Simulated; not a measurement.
# Ti2Na2F2, a composed functional: a self-consistent calculation at fixed positions

Program: an electronic-structure code (development build), plane waves with its own PAW datasets. The cell is a known structure type with other elements put in, at an estimated volume. It was generated, and needn't be a real material.

## Input

Lengths are in Å, energies in eV and positions fractional. Keys for the starting density, mixing and convergence are left out.

```yaml
crystal:
  lattice:
    - [1.55603032, 2.69511996, 0.0]
    - [-1.55603032, 2.69511996, 0.0]
    - [0.0, 0.0, 10.17722349]
  atoms:
    - { symbol: Ti, position: [0.0, 0.0, 4.0e-05] }
    - { symbol: Ti, position: [0.0, 0.0, 0.50004] }
    - { symbol: Na, position: [0.3333, 0.3334, 0.2466] }
    - { symbol: Na, position: [0.6666, 0.6667, 0.7466] }
    - { symbol: F, position: [0.6667, 0.6666, 0.098] }
    - { symbol: F, position: [0.3334, 0.3333, 0.598] }
kpoints:
  mp_grid: { grid: [7, 7, 2], shift: [0.0, 0.0, 0.5] }
magnetization:
  spin_polarized: false
scf:
  occupations: { method: fermi_dirac, width: 0.0406 }
  lower_state_search: "off"
hamiltonian:
  pseudopotentials: { kind: paw }
  xc: { exchange: rpbe, correlation: none }
basis:
  ecutwfc: 420
```

## Result

- Free energy: -9515.2455 eV per cell, -1585.8742 eV per atom (its zero depends on the PAW datasets)
- Energy extrapolated to zero smearing: -9515.2346 eV per cell
- Valence electrons: 56
- k-points at the start of the run: 28
- Spin: not polarised

Electrons near each atom are the smooth valence density's integral over a sphere (radii in Å: Ti 1.40, Na 1.40, F 0.96). The spheres may overlap, only waves up to 11 Å⁻¹ are summed, and the values aren't ionic charges.

| Atom | Electrons |
|---|---|
| Ti 1 | 11.07 |
| Ti 2 | 11.07 |
| Na 3 | 8.49 |
| Na 4 | 8.49 |
| F 5 | 6.82 |
| F 6 | 6.82 |

Long-wave Fourier components of the smooth valence density, as its integral over the cell times exp(-iG·r), in electrons:

| h k l | d, Å | Re | Im |
|---|---|---|---|
| 0 0 2 | 5.089 | 8.33 | -12.2 |
| 0 1 0 | 2.695 | 1.69 | 0.00 |
| 1 0 0 | 2.695 | 1.69 | 0.00 |
| 1 1 0 | 2.695 | 1.70 | 0.00 |
| 0 1 1 | 2.605 | -5.72 | 6.63 |
| 0 1 -1 | 2.605 | 5.72 | 6.62 |
| 1 0 1 | 2.605 | -5.72 | 6.62 |
| 1 0 -1 | 2.605 | 5.72 | 6.63 |
| 1 1 1 | 2.605 | 5.72 | -6.62 |
| 1 1 -1 | 2.605 | -5.72 | -6.62 |
| 0 0 4 | 2.544 | 17.4 | -5.09 |
| 0 1 2 | 2.382 | 16.3 | 4.57 |
| 0 1 -2 | 2.382 | 16.3 | -4.58 |
| 1 0 2 | 2.382 | 16.3 | 4.58 |

This state isn't known to be the ground state.
